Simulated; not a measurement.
# Sc2Au2Si2, a composed functional: a self-consistent calculation at fixed positions

Program: an electronic-structure code (development build), plane waves with its own PAW datasets. The cell is strained, with displaced atoms. It was generated, and needn't be a real material.

## Input

Lengths are in Å, energies in eV and positions fractional. Keys for the starting density, mixing and convergence are left out.

```yaml
crystal:
  lattice:
    - [4.473462, -0.137783, -0.146722]
    - [-2.356055, 3.623819, 0.233151]
    - [-0.236978, 0.298009, 7.267802]
  atoms:
    - { symbol: Sc, position: [0.990589, 0.99449, 0.499813] }
    - { symbol: Au, position: [0.684911, 0.339257, 0.216106] }
    - { symbol: Au, position: [0.653563, 0.308621, 0.778626] }
    - { symbol: Sc, position: [0.994874, 0.991597, 0.001952] }
    - { symbol: Si, position: [0.338458, 0.676715, 0.293907] }
    - { symbol: Si, position: [0.331284, 0.666024, 0.70257] }
kpoints:
  mp_grid: { grid: [3, 3, 2], shift: [0, 0, 0] }
magnetization:
  spin_polarized: false
scf:
  occupations: { method: fermi_dirac, width: 0.0456 }
hamiltonian:
  pseudopotentials: { kind: paw }
  xc:
    exchange: pbe
    correlation: pbe
    exx: { coeff: 0.142, omega: 0.208 }
basis:
  ecutwfc: 420
```

## Result

The hybrid ran on the mesh above. Its free energy and density were then corrected to a 5×5×3 mesh, by adding the change that a PBE run showed between the two meshes.

- Free energy: -31849.6623 eV per cell, -5308.2770 eV per atom (its zero depends on the PAW datasets)
- Valence electrons: 68
- k-points at the start of the run: 10
- Spin: not polarised

Electrons near each atom are the smooth valence density's integral over a sphere (radii in Å: Sc 1.40, Au 1.40, Si 1.40). The spheres may overlap, only waves up to 11 Å⁻¹ are summed, and the values aren't ionic charges.

| Atom | Electrons |
|---|---|
| Sc 1 | 9.45 |
| Au 2 | 18.09 |
| Au 3 | 18.04 |
| Sc 4 | 9.38 |
| Si 5 | 3.48 |
| Si 6 | 3.43 |

Long-wave Fourier components of the smooth valence density, as the integral over the cell of the density times exp(-iG·r), in electrons:

| h k l | d, Å | Re | Im |
|---|---|---|---|
| 0 0 1 | 7.237 | 4.93 | -0.04 |
| 1 -1 0 | 3.881 | -2.73 | -20.1 |
| 1 0 0 | 3.675 | -0.40 | 21.5 |
| 0 0 2 | 3.618 | -13.2 | -1.04 |
| 1 -1 -1 | 3.570 | -2.62 | -5.42 |
| 0 1 0 | 3.541 | 0.79 | -20.3 |
| 0 1 1 | 3.290 | -0.67 | -2.98 |
| 1 -1 1 | 3.288 | -2.33 | -5.19 |
| 1 0 -1 | 3.287 | -3.11 | 7.01 |
| 1 0 1 | 3.267 | -0.80 | 2.58 |
| 0 1 -1 | 3.081 | -2.95 | -6.44 |
| 1 -1 -2 | 2.787 | 24.3 | 15.2 |
| 0 1 2 | 2.642 | 19.9 | 17.3 |
| 1 0 -2 | 2.588 | 19.5 | -14.3 |

This state isn't known to be the ground state.
